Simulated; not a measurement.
# LuB2Co3, PBE with spin-orbit coupling: a self-consistent calculation at fixed positions

Program: an electronic-structure code (development build), plane waves with its own PAW datasets. The cell is strained, with displaced atoms. It was generated, and needn't be a real material.

## Input

Lengths are in Å, energies in eV and positions fractional. Keys for the starting density, mixing and convergence are left out.

```yaml
crystal:
  lattice:
    - [4.973521, 0.010908, 0.024631]
    - [-2.477315, 4.308939, -0.004392]
    - [0.015075, 0.005599, 3.014472]
  atoms:
    - { symbol: Lu, position: [0.018331, 0.005531, 0.998014] }
    - { symbol: B, position: [0.317653, 0.655317, 0.014151] }
    - { symbol: B, position: [0.656504, 0.304828, 0.988213] }
    - { symbol: Co, position: [0.500172, 0.976041, 0.453776], spin: 3, spin_axis: [0.005, 0.00186, 0.99999] }
    - { symbol: Co, position: [0.499182, 0.521493, 0.51056], spin: 3, spin_axis: [0.005, 0.00186, 0.99999] }
    - { symbol: Co, position: [0.974375, 0.497499, 0.499894], spin: 3, spin_axis: [0.005, 0.00186, 0.99999] }
kpoints:
  mp_grid: { grid: [4, 4, 6], shift: [0.5, 0.5, 0.5] }
magnetization:
  noncollinear: true
  spin_orbit: true
scf:
  occupations: { method: fermi_dirac }
hamiltonian:
  pseudopotentials: { kind: paw_fr }
  xc: pbe
basis:
  ecutwfc: 420
```

## Result

- Free energy: -30443.3283 eV per cell, -5073.8880 eV per atom (its zero depends on the PAW datasets)
- Energy extrapolated to zero smearing: -30443.2644 eV per cell
- Valence electrons: 82
- k-points at the start of the run: 96
- Spin: spinor wavefunctions, with every site's spin moment under 0.01 μB

Electrons near each atom are the smooth valence density's integral over a sphere (radii in Å: Lu 1.40, B 1.15, Co 1.39). The spheres may overlap, only waves up to 11 Å⁻¹ are summed, and the values aren't ionic charges.

| Atom | Electrons |
|---|---|
| Lu 1 | 23.03 |
| B 2 | 3.16 |
| B 3 | 3.03 |
| Co 4 | 17.52 |
| Co 5 | 17.38 |
| Co 6 | 17.41 |

Long-wave Fourier components of the smooth valence density, as its integral over the cell times exp(-iG·r), in electrons:

| h k l | d, Å | Re | Im |
|---|---|---|---|
| 1 0 0 | 4.317 | 3.52 | -0.24 |
| 0 1 0 | 4.314 | 3.94 | 2.98 |
| 1 -1 0 | 4.301 | 3.63 | 0.60 |
| 0 0 1 | 3.014 | -17.4 | -2.64 |
| 1 1 0 | 2.494 | 5.72 | -7.03 |
| 2 -1 0 | 2.487 | 5.92 | -9.68 |
| 1 -2 0 | 2.485 | 6.47 | 0.70 |
| 1 0 1 | 2.484 | 24.9 | -0.90 |
| 1 -1 1 | 2.476 | 25.2 | 1.43 |
| 0 1 1 | 2.475 | 26.5 | -7.35 |
| 0 1 -1 | 2.467 | 25.4 | 0.16 |
| 1 -1 -1 | 2.461 | 24.0 | -6.88 |
| 1 0 -1 | 2.459 | 25.0 | -6.24 |
| 2 0 0 | 2.159 | 42.3 | 0.20 |

This state isn't known to be the ground state.
